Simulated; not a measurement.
# O4Al2Rb2, r2SCAN: a self-consistent calculation at fixed positions

Program: an electronic-structure code (development build), plane waves with its own PAW datasets. The cell is a known structure type with other elements put in, at an estimated volume. It was generated, and needn't be a real material.

## Input

Lengths are in Å, energies in eV and positions fractional. Keys for the starting density, mixing and convergence are left out.

```yaml
crystal:
  lattice:
    - [0.0, 3.979196, 3.979196]
    - [3.979196, 0.0, 3.979196]
    - [3.979196, 3.979196, 0.0]
  atoms:
    - { symbol: O, position: [0.125, 0.125, 0.125] }
    - { symbol: O, position: [0.625, 0.125, 0.125] }
    - { symbol: O, position: [0.125, 0.125, 0.625] }
    - { symbol: O, position: [0.125, 0.625, 0.125] }
    - { symbol: Al, position: [0.0, 0.0, 0.0] }
    - { symbol: Al, position: [0.25, 0.25, 0.25] }
    - { symbol: Rb, position: [0.5, 0.5, 0.5] }
    - { symbol: Rb, position: [0.75, 0.75, 0.75] }
kpoints:
  mp_grid: { grid: [4, 4, 4], shift: [0.0, 0.0, 0.0] }
magnetization:
  spin_polarized: false
scf:
  occupations: { method: fermi_dirac }
  lower_state_search: "off"
hamiltonian:
  pseudopotentials: { kind: paw }
  xc: r2scan
basis:
  ecutwfc: 500
```

## Result

- Free energy: -9922.8436 eV per cell, -1240.3554 eV per atom (its zero depends on the PAW datasets)
- Energy extrapolated to zero smearing: -9922.8436 eV per cell
- Valence electrons: 48
- k-points at the start of the run: 8
- Spin: not polarised

Electrons near each atom are the smooth valence density's integral over a sphere (radii in Å: O 0.95, Al 1.40, Rb 1.40). The spheres may overlap, only waves up to 11 Å⁻¹ are summed, and the values aren't ionic charges.

| Atom | Electrons |
|---|---|
| O 1 | 5.88 |
| O 2 | 5.88 |
| O 3 | 5.88 |
| O 4 | 5.88 |
| Al 5 | 4.95 |
| Al 6 | 4.95 |
| Rb 7 | 7.47 |
| Rb 8 | 7.47 |

Long-wave Fourier components of the smooth valence density, as its integral over the cell times exp(-iG·r), in electrons:

| h k l | d, Å | Re | Im |
|---|---|---|---|
| 0 0 1 | 4.595 | 3.05 | -3.05 |
| 0 1 0 | 4.595 | 3.05 | -3.05 |
| 1 0 0 | 4.595 | 3.05 | -3.05 |
| 1 1 1 | 4.595 | 3.05 | 3.05 |
| 0 1 -1 | 2.814 | 8.18 | 0.00 |
| 1 0 -1 | 2.814 | 8.18 | 0.00 |
| 1 1 2 | 2.814 | 8.18 | 0.00 |
| 1 2 1 | 2.814 | 8.18 | 0.00 |
| 1 -1 0 | 2.814 | 8.18 | 0.00 |
| 2 1 1 | 2.814 | 8.18 | 0.00 |
| 0 1 2 | 2.400 | -8.28 | -8.28 |
| 0 2 1 | 2.400 | -8.28 | -8.28 |
| 1 0 2 | 2.400 | -8.28 | -8.28 |
| 1 1 -1 | 2.400 | -8.28 | 8.28 |

This state isn't known to be the ground state.
